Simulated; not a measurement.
# InC3H9, a composed functional: a self-consistent calculation at fixed positions

Program: an electronic-structure code (development build), plane waves with its own PAW datasets. The system is an isolated atom, molecule or cluster in a periodic box.

## Input

Lengths are in Å, energies in eV and positions fractional. Keys for the starting density, mixing and convergence are left out.

```yaml
crystal:
  lattice:
    - [15.52748, 0.0, 0.0]
    - [0.0, 16.649796, 0.0]
    - [0.0, 0.0, 14.712999]
  atoms:
    - { symbol: In, position: [0.526540339, 0.499110555, 0.440747336] }
    - { symbol: C, position: [0.570202089, 0.619057049, 0.497189509] }
    - { symbol: H, position: [0.533332885, 0.629802156, 0.561062196] }
    - { symbol: H, position: [0.638752006, 0.621944392, 0.505816916] }
    - { symbol: H, position: [0.549415257, 0.6631027, 0.440682526] }
    - { symbol: C, position: [0.380405803, 0.497841984, 0.427305881] }
    - { symbol: H, position: [0.361247994, 0.515858833, 0.497096137] }
    - { symbol: H, position: [0.379149037, 0.540410457, 0.381245947] }
    - { symbol: H, position: [0.365638227, 0.441651187, 0.413664036] }
    - { symbol: C, position: [0.56520268, 0.405620679, 0.558373167] }
    - { symbol: H, position: [0.528838445, 0.432980984, 0.618754053] }
    - { symbol: H, position: [0.547495321, 0.3368973, 0.534487666] }
    - { symbol: H, position: [0.634938751, 0.40822132, 0.569575999] }
kpoints:
  mp_grid: { grid: [1, 1, 1], shift: [0.0, 0.0, 0.0] }
magnetization:
  spin_polarized: false
scf:
  occupations: { method: fermi_dirac }
  lower_state_search: "off"
hamiltonian:
  pseudopotentials: { kind: paw }
  xc:
    exchange: { pbe: { weight: 1.0, kappa: 0.628, mu: 0.1223 } }
    correlation: pbesol
basis:
  ecutwfc: 420
```

## Result

- Free energy: -6400.3227 eV per cell, -492.3325 eV per atom (its zero depends on the PAW datasets)
- Energy extrapolated to zero smearing: -6400.3226 eV per cell
- Valence electrons: 34
- k-points at the start of the run: 1
- Spin: not polarised

Electrons near each atom are the smooth valence density's integral over a sphere (radii in Å: In 1.40, C 1.06, H 0.66). The spheres may overlap, only waves up to 11 Å⁻¹ are summed, and the values aren't ionic charges.

| Atom | Electrons |
|---|---|
| In 1 | 11.48 |
| C 2 | 4.27 |
| H 3 | 0.82 |
| H 4 | 0.88 |
| H 5 | 0.79 |
| C 6 | 4.55 |
| H 7 | 0.83 |
| H 8 | 1.01 |
| H 9 | 1.00 |
| C 10 | 4.10 |
| H 11 | 0.79 |
| H 12 | 0.71 |
| H 13 | 0.86 |

Long-wave Fourier components of the smooth valence density, as its integral over the cell times exp(-iG·r), in electrons:

| h k l | d, Å | Re | Im |
|---|---|---|---|
| 0 1 0 | 16.650 | -29.7 | 0.79 |
| 1 0 0 | 15.527 | -29.6 | 2.95 |
| 0 0 1 | 14.713 | -30.8 | -4.72 |
| 1 1 0 | 11.356 | 25.3 | -2.20 |
| 1 -1 0 | 11.356 | 26.4 | -0.89 |
| 0 1 1 | 11.025 | 28.4 | 4.00 |
| 0 1 -1 | 11.025 | 25.4 | -5.99 |
| 1 0 1 | 10.680 | 24.5 | 0.96 |
| 1 0 -1 | 10.680 | 29.2 | -7.04 |
| 1 1 1 | 8.989 | -22.0 | -1.06 |
| 1 1 -1 | 8.989 | -23.6 | 6.15 |
| 1 -1 1 | 8.989 | -20.6 | -4.02 |
| 1 -1 -1 | 8.989 | -27.4 | 5.77 |
| 0 2 0 | 8.325 | 19.8 | -0.31 |

This state isn't known to be the ground state.
